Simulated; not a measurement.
# I8Zr4, PBE: a self-consistent calculation at fixed positions

Program: an electronic-structure code (development build), plane waves with its own PAW datasets. The cell is a crystal's, with a point defect. It was generated, and needn't be a real material.

## Input

Lengths are in Å, energies in eV and positions fractional. Keys for the starting density, mixing and convergence are left out.

```yaml
crystal:
  lattice:
    - [6.819026, -0.014357, -0.015472]
    - [-0.007874, 3.681447, 0.016747]
    - [-1.506449, 0.069643, 14.711442]
  atoms:
    - { symbol: I, position: [0.052719, 0.213507, 0.884008] }
    - { symbol: I, position: [0.941453, 0.786809, 0.110154] }
    - { symbol: I, position: [0.415086, 0.266813, 0.141455] }
    - { symbol: I, position: [0.556826, 0.751812, 0.860985] }
    - { symbol: Zr, position: [0.711952, 0.252409, 0.010696] }
    - { symbol: Zr, position: [0.307123, 0.75707, 0.995031] }
    - { symbol: I, position: [0.188062, 0.254905, 0.507538] }
    - { symbol: Zr, position: [0.807451, 0.735478, 0.49069] }
    - { symbol: I, position: [0.588335, 0.260545, 0.614867] }
    - { symbol: I, position: [0.391986, 0.768778, 0.411165] }
    - { symbol: Zr, position: [0.875996, 0.245114, 0.36033] }
    - { symbol: I, position: [0.11025, 0.679083, 0.642482] }
kpoints:
  mp_grid: { grid: [3, 5, 2], shift: [0.0, 0.0, 0.0] }
magnetization:
  spin_polarized: false
scf:
  occupations: { method: gaussian, width: 0.0669 }
  lower_state_search: "off"
hamiltonian:
  pseudopotentials: { kind: paw }
  xc: pbe
basis:
  ecutwfc: 420
```

## Result

- Free energy: -76838.6229 eV per cell, -6403.2186 eV per atom (its zero depends on the PAW datasets)
- Energy extrapolated to zero smearing: -76838.6201 eV per cell
- Valence electrons: 184
- k-points at the start of the run: 16
- Spin: not polarised

Electrons near each atom are the smooth valence density's integral over a sphere (radii in Å: I 1.40, Zr 1.40). The spheres may overlap, only waves up to 11 Å⁻¹ are summed, and the values aren't ionic charges.

| Atom | Electrons |
|---|---|
| I 1 | 15.17 |
| I 2 | 15.24 |
| I 3 | 15.18 |
| I 4 | 15.18 |
| Zr 5 | 10.12 |
| Zr 6 | 10.12 |
| I 7 | 15.34 |
| Zr 8 | 10.18 |
| I 9 | 15.17 |
| I 10 | 15.21 |
| Zr 11 | 10.11 |
| I 12 | 15.24 |

Long-wave Fourier components of the smooth valence density, as the integral over the cell of the density times exp(-iG·r), in electrons:

| h k l | d, Å | Re | Im |
|---|---|---|---|
| 0 0 1 | 14.707 | -3.07 | 6.24 |
| 0 0 2 | 7.354 | 48.6 | -6.88 |
| 1 0 0 | 6.782 | -1.31 | -9.78 |
| 1 0 -1 | 6.418 | -4.91 | 6.01 |
| 1 0 1 | 5.928 | -1.71 | 8.21 |
| 1 0 -2 | 5.266 | 4.56 | -2.16 |
| 0 0 3 | 4.902 | -13.9 | -1.68 |
| 1 0 2 | 4.745 | -0.63 | -7.63 |
| 1 0 -3 | 4.185 | 1.10 | 5.85 |
| 1 0 3 | 3.790 | 2.08 | 7.57 |
| 0 1 0 | 3.681 | -0.77 | -1.02 |
| 0 0 4 | 3.677 | -47.8 | 6.60 |
| 0 1 1 | 3.579 | 4.47 | -2.32 |
| 0 1 -1 | 3.563 | 9.37 | 5.93 |

This state isn't known to be the ground state.
